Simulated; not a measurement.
# I5ZrCs2, a composed functional: a self-consistent calculation at fixed positions

Program: an electronic-structure code (development build), plane waves with its own PAW datasets. The cell is a crystal's, with a point defect. It was generated, and needn't be a real material.

## Input

Lengths are in Å, energies in eV and positions fractional. Keys for the starting density, mixing and convergence are left out.

```yaml
crystal:
  lattice:
    - [0.009277, 5.805792, 5.560439]
    - [5.777118, 0.030059, 5.539657]
    - [5.601889, 5.609781, 0.205288]
  atoms:
    - { symbol: I, position: [0.771713, 0.254755, 0.239927] }
    - { symbol: I, position: [0.246764, 0.766354, 0.230198] }
    - { symbol: I, position: [0.219817, 0.785078, 0.748493] }
    - { symbol: I, position: [0.239752, 0.2342, 0.763478] }
    - { symbol: I, position: [0.738948, 0.75081, 0.271091] }
    - { symbol: Zr, position: [0.009688, 0.987072, 0.990846] }
    - { symbol: Cs, position: [0.267191, 0.245231, 0.250394] }
    - { symbol: Cs, position: [0.755665, 0.754105, 0.742147] }
kpoints:
  mp_grid: { grid: [3, 3, 3], shift: [0.0, 0.0, 0.0] }
magnetization:
  spin_polarized: false
scf:
  occupations: { method: methfessel_paxton, width: 0.0154 }
  lower_state_search: "off"
hamiltonian:
  pseudopotentials: { kind: paw }
  xc:
    exchange: { pbe: { weight: 1.0, kappa: 1.19, mu: 0.2708 } }
    correlation: lyp
total_charge: 1
basis:
  ecutwfc: 420
```

## Result

- Free energy: -53499.4069 eV per cell, -6687.4259 eV per atom (its zero depends on the PAW datasets)
- Energy extrapolated to zero smearing: -53499.4069 eV per cell
- Valence electrons: 114
- k-points at the start of the run: 14
- Spin: not polarised

Electrons near each atom are the smooth valence density's integral over a sphere (radii in Å: I 1.40, Zr 1.40, Cs 1.40). The spheres may overlap, only waves up to 11 Å⁻¹ are summed, and the values aren't ionic charges.

| Atom | Electrons |
|---|---|
| I 1 | 15.14 |
| I 2 | 15.17 |
| I 3 | 15.24 |
| I 4 | 15.21 |
| I 5 | 15.16 |
| Zr 6 | 10.11 |
| Cs 7 | 6.67 |
| Cs 8 | 6.67 |

Long-wave Fourier components of the smooth valence density, as its integral over the cell times exp(-iG·r), in electrons:

| h k l | d, Å | Re | Im |
|---|---|---|---|
| 1 1 1 | 6.570 | 12.0 | -14.4 |
| 1 0 0 | 6.546 | 14.5 | -15.5 |
| 0 1 0 | 6.514 | 16.2 | 15.5 |
| 0 0 1 | 6.249 | 11.3 | -14.3 |
| 1 0 1 | 5.687 | 40.2 | -1.01 |
| 0 1 1 | 5.681 | 11.2 | 2.10 |
| 1 1 0 | 5.442 | 11.0 | -6.17 |
| 1 -1 0 | 4.081 | 5.79 | -6.71 |
| 2 1 1 | 4.016 | 4.13 | -4.58 |
| 1 2 1 | 3.998 | -19.9 | 3.41 |
| 1 1 2 | 3.960 | 4.28 | -3.26 |
| 1 0 -1 | 3.864 | -19.6 | -7.08 |
| 0 1 -1 | 3.853 | 4.43 | -4.80 |
| 2 0 1 | 3.473 | 12.9 | 11.3 |

This state isn't known to be the ground state.
